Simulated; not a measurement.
# Al4Rh4Ce4, a composed functional: a self-consistent calculation at fixed positions

Program: an electronic-structure code (development build), plane waves with its own PAW datasets. The cell is disordered. It was generated, and needn't be a real material.

## Input

Lengths are in Å, energies in eV and positions fractional. Keys for the starting density, mixing and convergence are left out.

```yaml
crystal:
  lattice:
    - [5.722318, -1.008782, 0.525059]
    - [0.459365, 6.53482, 0.98434]
    - [0.505439, -1.619493, 6.845502]
  atoms:
    - { symbol: Al, position: [0.820123, 0.98996, 0.499383] }
    - { symbol: Al, position: [0.3385, 0.509209, 0.912061] }
    - { symbol: Al, position: [0.206983, 0.017162, 0.313326] }
    - { symbol: Al, position: [0.498196, 0.71516, 0.192376] }
    - { symbol: Rh, position: [0.595376, 0.970389, 0.838886] }
    - { symbol: Rh, position: [0.146899, 0.375611, 0.2272] }
    - { symbol: Rh, position: [0.757907, 0.60365, 0.40488] }
    - { symbol: Rh, position: [0.717991, 0.369436, 0.753153] }
    - { symbol: Ce, position: [0.199906, 0.142293, 0.708652] }
    - { symbol: Ce, position: [0.188989, 0.633477, 0.580111] }
    - { symbol: Ce, position: [0.98323, 0.796013, 0.033495] }
    - { symbol: Ce, position: [0.669946, 0.195975, 0.206919] }
kpoints:
  mp_grid: { grid: [3, 3, 3], shift: [0.5, 0.0, 0.0] }
magnetization:
  spin_polarized: false
scf:
  occupations: { method: fermi_dirac }
  lower_state_search: standard
hamiltonian:
  pseudopotentials: { kind: paw }
  xc: { exchange: r2scan, correlation: pbesol }
basis:
  ecutwfc: 500
```

## Result

- Free energy: -54262.7565 eV per cell, -4521.8964 eV per atom (its zero depends on the PAW datasets)
- Energy extrapolated to zero smearing: -54262.4112 eV per cell
- Valence electrons: 128
- k-points at the start of the run: 14
- Spin: not polarised

Electrons near each atom are the smooth valence density's integral over a sphere (radii in Å: Al 1.40, Rh 1.40, Ce 1.40). The spheres may overlap, only waves up to 11 Å⁻¹ are summed, and the values aren't ionic charges.

| Atom | Electrons |
|---|---|
| Al 1 | 2.29 |
| Al 2 | 2.38 |
| Al 3 | 2.45 |
| Al 4 | 2.20 |
| Rh 5 | 16.14 |
| Rh 6 | 16.25 |
| Rh 7 | 16.25 |
| Rh 8 | 16.09 |
| Ce 9 | 9.42 |
| Ce 10 | 9.40 |
| Ce 11 | 9.46 |
| Ce 12 | 9.37 |

Long-wave Fourier components of the smooth valence density, as its integral over the cell times exp(-iG·r), in electrons:

| h k l | d, Å | Re | Im |
|---|---|---|---|
| 0 0 1 | 6.901 | -1.39 | 4.26 |
| 0 1 0 | 6.586 | -11.3 | -7.94 |
| 1 0 0 | 5.703 | 3.49 | 16.2 |
| 0 1 -1 | 4.917 | 15.7 | -20.5 |
| 1 0 1 | 4.880 | -11.2 | -14.8 |
| 0 1 1 | 4.625 | 19.1 | 10.5 |
| 1 -1 0 | 4.482 | -10.3 | -4.77 |
| 1 1 0 | 4.158 | -15.7 | 2.39 |
| 1 -1 1 | 4.140 | 1.35 | -4.43 |
| 1 0 -1 | 4.033 | 3.62 | 14.3 |
| 1 1 1 | 3.733 | 4.00 | 26.0 |
| 1 -1 -1 | 3.467 | -13.7 | 20.7 |
| 0 0 2 | 3.450 | -26.0 | 7.24 |
| 1 1 -1 | 3.412 | -4.20 | 1.92 |

This state isn't known to be the ground state.
